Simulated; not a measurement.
# Al4O6, a composed functional: a self-consistent calculation at fixed positions

Program: an electronic-structure code (development build), plane waves with its own PAW datasets. The cell matches entry 9007634 of the Crystallography Open Database, at 1.042 times its volume per atom.

## Input

Lengths are in Å, energies in eV and positions fractional. Keys for the starting density, mixing and convergence are left out.

```yaml
crystal:
  lattice:
    - [2.4097146, 1.39124776, 4.3895937]
    - [-2.4097146, 1.39124776, 4.3895937]
    - [0.0, -2.78249552, 4.3895937]
  atoms:
    - { symbol: Al, position: [0.35228, 0.35228, 0.35228] }
    - { symbol: Al, position: [0.14772, 0.14772, 0.14772] }
    - { symbol: Al, position: [0.64772, 0.64772, 0.64772] }
    - { symbol: Al, position: [0.85228, 0.85228, 0.85228] }
    - { symbol: O, position: [0.5564, 0.9436, 0.25] }
    - { symbol: O, position: [0.25, 0.5564, 0.9436] }
    - { symbol: O, position: [0.9436, 0.25, 0.5564] }
    - { symbol: O, position: [0.4436, 0.0564, 0.75] }
    - { symbol: O, position: [0.75, 0.4436, 0.0564] }
    - { symbol: O, position: [0.0564, 0.75, 0.4436] }
kpoints:
  mp_grid: { grid: [5, 5, 5], shift: [0.5, 0.5, 0.5] }
magnetization:
  spin_polarized: false
scf:
  occupations: { method: fermi_dirac, width: 0.011 }
  lower_state_search: "off"
hamiltonian:
  pseudopotentials: { kind: paw }
  xc:
    exchange: { pbe: { weight: 1.0, kappa: 1.024, mu: 0.1525 } }
    correlation: pbe
basis:
  ecutwfc: 420
```

## Result

- Free energy: -5501.2629 eV per cell, -550.1263 eV per atom (its zero depends on the PAW datasets)
- Energy extrapolated to zero smearing: -5501.2629 eV per cell
- Valence electrons: 48
- k-points at the start of the run: 19
- Spin: not polarised

Electrons near each atom are the smooth valence density's integral over a sphere (radii in Å: Al 1.40, O 0.95). The spheres may overlap, only waves up to 11 Å⁻¹ are summed, and the values aren't ionic charges.

| Atom | Electrons |
|---|---|
| Al 1 | 3.65 |
| Al 2 | 3.65 |
| Al 3 | 3.65 |
| Al 4 | 3.65 |
| O 5 | 5.87 |
| O 6 | 5.87 |
| O 7 | 5.87 |
| O 8 | 5.87 |
| O 9 | 5.87 |
| O 10 | 5.87 |

Long-wave Fourier components of the smooth valence density, as its integral over the cell times exp(-iG·r), in electrons:

| h k l | d, Å | Re | Im |
|---|---|---|---|
| 1 1 0 | 3.525 | -3.88 | 0.00 |
| 1 0 1 | 3.525 | -3.88 | 0.00 |
| 0 1 1 | 3.525 | -3.88 | 0.00 |
| 2 1 1 | 2.585 | 1.90 | 0.00 |
| 1 1 2 | 2.585 | 1.90 | 0.00 |
| 1 2 1 | 2.585 | 1.90 | 0.00 |
| 1 -1 0 | 2.410 | -10.7 | 0.00 |
| 0 1 -1 | 2.410 | -10.7 | 0.00 |
| 1 0 -1 | 2.410 | -10.7 | 0.00 |
| 2 2 2 | 2.195 | -20.7 | 0.00 |
| 2 0 1 | 2.112 | -16.7 | 0.00 |
| 2 1 0 | 2.112 | 16.7 | 0.00 |
| 0 1 2 | 2.112 | -16.7 | 0.00 |
| 0 2 1 | 2.112 | 16.7 | 0.00 |

This state isn't known to be the ground state.
